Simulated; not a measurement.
# Sc2Sn4, r2SCAN: a self-consistent calculation at fixed positions

Program: an electronic-structure code (development build), plane waves with its own PAW datasets. The cell is a known structure type with other elements put in, then strained and with its atoms displaced. It was generated, and needn't be a real material.

## Input

Lengths are in Å, energies in eV and positions fractional. Keys for the starting density, mixing and convergence are left out.

```yaml
crystal:
  lattice:
    - [4.337091, 0.046412, -0.002623]
    - [2.077288, -7.891995, 0.024831]
    - [0.002599, 0.013171, -4.11281]
  atoms:
    - { symbol: Sc, position: [0.101423, 0.782528, 0.76282] }
    - { symbol: Sc, position: [0.893642, 0.216425, 0.238492] }
    - { symbol: Sn, position: [0.770869, 0.497921, 0.752208] }
    - { symbol: Sn, position: [0.252647, 0.491594, 0.269689] }
    - { symbol: Sn, position: [0.421704, 0.13442, 0.735009] }
    - { symbol: Sn, position: [0.539366, 0.904643, 0.255336] }
kpoints:
  mp_grid: { grid: [4, 3, 5], shift: [0.0, 0.0, 0.5] }
magnetization:
  spin_polarized: false
scf:
  occupations: { method: fermi_dirac, width: 0.0579 }
  lower_state_search: "off"
hamiltonian:
  pseudopotentials: { kind: paw }
  xc: r2scan
basis:
  ecutwfc: 500
```

## Result

- Free energy: -28438.1793 eV per cell, -4739.6966 eV per atom (its zero depends on the PAW datasets)
- Energy extrapolated to zero smearing: -28438.1617 eV per cell
- Valence electrons: 78
- k-points at the start of the run: 31
- Spin: not polarised

Electrons near each atom are the smooth valence density's integral over a sphere (radii in Å: Sc 1.40, Sn 1.40). The spheres may overlap, only waves up to 11 Å⁻¹ are summed, and the values aren't ionic charges.

| Atom | Electrons |
|---|---|
| Sc 1 | 9.40 |
| Sc 2 | 9.50 |
| Sn 3 | 12.35 |
| Sn 4 | 12.36 |
| Sn 5 | 12.41 |
| Sn 6 | 12.40 |

Long-wave Fourier components of the smooth valence density, as the integral over the cell of the density times exp(-iG·r), in electrons:

| h k l | d, Å | Re | Im |
|---|---|---|---|
| 0 1 0 | 7.914 | -2.41 | -3.17 |
| 1 0 0 | 4.206 | -5.30 | -2.20 |
| 1 1 0 | 4.159 | -8.87 | 0.25 |
| 0 0 1 | 4.113 | -1.20 | -0.02 |
| 0 2 0 | 3.957 | 8.22 | 0.58 |
| 0 1 -1 | 3.659 | 2.52 | 2.31 |
| 0 1 1 | 3.640 | -1.69 | -1.10 |
| 1 -1 0 | 3.387 | -14.7 | -1.98 |
| 1 2 0 | 3.314 | -13.2 | 0.82 |
| 1 0 1 | 2.945 | -1.06 | 3.39 |
| 1 0 -1 | 2.936 | 4.46 | -0.64 |
| 1 1 -1 | 2.925 | -0.72 | -0.42 |
| 1 1 1 | 2.923 | 4.09 | -2.02 |
| 0 2 -1 | 2.861 | -12.6 | 4.12 |

This state isn't known to be the ground state.
